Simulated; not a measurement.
# Fe10Y2, PBE: a self-consistent calculation at fixed positions

Program: an electronic-structure code (development build), plane waves with its own PAW datasets. The cell is disordered. It was generated, and needn't be a real material.

## Input

Lengths are in Å, energies in eV and positions fractional. Keys for the starting density, mixing and convergence are left out.

```yaml
crystal:
  lattice:
    - [4.618825, -0.069773, 1.207923]
    - [-0.442797, 6.395385, 0.601792]
    - [0.35397, -0.317604, 5.973285]
  atoms:
    - { symbol: Fe, position: [0.303615, 0.137462, 0.248772] }
    - { symbol: Fe, position: [0.51474, 0.385647, 0.437447] }
    - { symbol: Fe, position: [0.325644, 0.532623, 0.166379] }
    - { symbol: Fe, position: [0.81022, 0.442331, 0.051171] }
    - { symbol: Fe, position: [0.789716, 0.101369, 0.353819] }
    - { symbol: Fe, position: [0.233796, 0.043893, 0.641638] }
    - { symbol: "Y", position: [0.675302, 0.127343, 0.815516] }
    - { symbol: "Y", position: [0.942849, 0.547849, 0.59209] }
    - { symbol: Fe, position: [0.587629, 0.846606, 0.171179] }
    - { symbol: Fe, position: [0.462064, 0.756726, 0.726557] }
    - { symbol: Fe, position: [0.288199, 0.407275, 0.82701] }
    - { symbol: Fe, position: [0.055251, 0.820668, 0.212654] }
kpoints:
  mp_grid: { grid: [4, 3, 3], shift: [0.0, 0.5, 0.0] }
magnetization:
  spin_polarized: false
scf:
  occupations: { method: fermi_dirac }
  lower_state_search: "off"
hamiltonian:
  pseudopotentials: { kind: paw }
  xc: pbe
basis:
  ecutwfc: 420
```

## Result

- Free energy: -52492.6988 eV per cell, -4374.3916 eV per atom (its zero depends on the PAW datasets)
- Energy extrapolated to zero smearing: -52492.2377 eV per cell
- Valence electrons: 182
- k-points at the start of the run: 19
- Spin: not polarised

Electrons near each atom are the smooth valence density's integral over a sphere (radii in Å: Fe 1.40, Y 1.40). The spheres may overlap, only waves up to 11 Å⁻¹ are summed, and the values aren't ionic charges.

| Atom | Electrons |
|---|---|
| Fe 1 | 16.08 |
| Fe 2 | 16.25 |
| Fe 3 | 16.19 |
| Fe 4 | 15.88 |
| Fe 5 | 15.99 |
| Fe 6 | 15.75 |
| Y 7 | 9.38 |
| Y 8 | 9.24 |
| Fe 9 | 15.90 |
| Fe 10 | 15.64 |
| Fe 11 | 16.17 |
| Fe 12 | 15.89 |

Long-wave Fourier components of the smooth valence density, as its integral over the cell times exp(-iG·r), in electrons:

| h k l | d, Å | Re | Im |
|---|---|---|---|
| 0 1 0 | 6.418 | -2.98 | -7.73 |
| 0 0 1 | 5.688 | 0.90 | -24.2 |
| 1 0 0 | 4.527 | -26.2 | -15.9 |
| 0 1 1 | 4.383 | -13.9 | 1.86 |
| 1 0 1 | 4.249 | 13.0 | -3.25 |
| 0 1 -1 | 4.141 | -18.2 | 19.5 |
| 1 -1 0 | 3.832 | 4.52 | 1.45 |
| 1 -1 1 | 3.584 | -16.5 | 8.49 |
| 1 1 0 | 3.580 | 5.06 | 4.59 |
| 1 1 1 | 3.502 | 9.26 | -11.0 |
| 0 2 0 | 3.209 | 18.9 | 8.91 |
| 1 0 -1 | 3.101 | -8.02 | 6.90 |
| 1 -1 -1 | 2.885 | 0.64 | 18.2 |
| 0 2 1 | 2.866 | 1.92 | 16.3 |

This state isn't known to be the ground state.
